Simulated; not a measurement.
# Si4Nd2Ni4, r2SCAN: a self-consistent calculation at fixed positions

Program: an electronic-structure code (development build), plane waves with its own PAW datasets. The cell matches entry 1526937 of the Crystallography Open Database, at 1.024 times its volume per atom.

## Input

Lengths are in Å, energies in eV and positions fractional. Keys for the starting density, mixing and convergence are left out.

```yaml
crystal:
  lattice:
    - [-4.06057702, 4.06057702, 9.68066562]
    - [2.03028851, -2.03028851, 4.84033281]
    - [2.03028851, 2.03028851, -4.84033281]
  atoms:
    - { symbol: Si, position: [0.186, 0.372, 0.0] }
    - { symbol: Si, position: [0.686, 0.372, 0.0] }
    - { symbol: Si, position: [0.314, 0.628, 0.0] }
    - { symbol: Si, position: [0.814, 0.628, 0.0] }
    - { symbol: Nd, position: [0.0, 0.0, 0.0] }
    - { symbol: Nd, position: [0.5, 0.0, 0.0] }
    - { symbol: Ni, position: [0.125, 0.75, 0.5] }
    - { symbol: Ni, position: [0.625, 0.75, 0.5] }
    - { symbol: Ni, position: [0.375, 0.25, 0.5] }
    - { symbol: Ni, position: [0.875, 0.25, 0.5] }
kpoints:
  mp_grid: { grid: [3, 5, 6], shift: [0.0, 0.0, 0.5] }
magnetization:
  spin_polarized: true
scf:
  occupations: { method: fermi_dirac }
hamiltonian:
  pseudopotentials: { kind: paw }
  xc: r2scan
basis:
  ecutwfc: 500
```

## Result

- Free energy: -40636.0193 eV per cell, -4063.6019 eV per atom (its zero depends on the PAW datasets)
- Energy extrapolated to zero smearing: -40635.8952 eV per cell
- Valence electrons: 116
- k-points at the start of the run: 45
- Spin: collinear
- Total spin moment of the cell: about 7.1 μB

Electrons near each atom are the smooth valence density's integral over a sphere (radii in Å: Si 1.40, Nd 1.40, Ni 1.38). The spheres may overlap, only waves up to 11 Å⁻¹ are summed, and the values aren't ionic charges. The spin moments are the program's own, from other spheres that don't overlap.

| Atom | Electrons | Spin moment, μB |
|---|---|---|
| Si 1 | 3.61 | 0.00 |
| Si 2 | 3.61 | 0.00 |
| Si 3 | 3.61 | 0.00 |
| Si 4 | 3.61 | 0.00 |
| Nd 5 | 11.51 | 3.11 |
| Nd 6 | 11.51 | 3.11 |
| Ni 7 | 17.87 | 0.15 |
| Ni 8 | 17.87 | 0.15 |
| Ni 9 | 17.87 | 0.15 |
| Ni 10 | 17.87 | 0.15 |

Long-wave Fourier components of the smooth valence density, as its integral over the cell times exp(-iG·r), in electrons:

| h k l | d, Å | Re | Im |
|---|---|---|---|
| 2 1 -1 | 4.840 | -44.4 | 0.00 |
| 0 1 0 | 3.744 | 11.6 | 0.00 |
| 0 1 -1 | 3.744 | 11.6 | 0.00 |
| 2 0 0 | 3.744 | 11.6 | 0.00 |
| 2 0 -1 | 3.744 | 11.6 | 0.00 |
| 0 0 1 | 2.871 | -37.5 | 0.00 |
| 2 -1 0 | 2.871 | -37.5 | 0.00 |
| 2 2 -2 | 2.526 | 11.8 | 0.00 |
| 2 2 -1 | 2.526 | 11.8 | 0.00 |
| 4 1 -2 | 2.526 | 11.8 | 0.00 |
| 4 1 -1 | 2.526 | 11.8 | 0.00 |
| 0 2 -1 | 2.470 | 58.6 | 0.00 |
| 2 1 0 | 2.470 | 58.6 | 0.00 |
| 2 1 -2 | 2.470 | 58.6 | 0.00 |

This state isn't known to be the ground state. An open f shell has many self-consistent states, and a run often ends in a higher one.
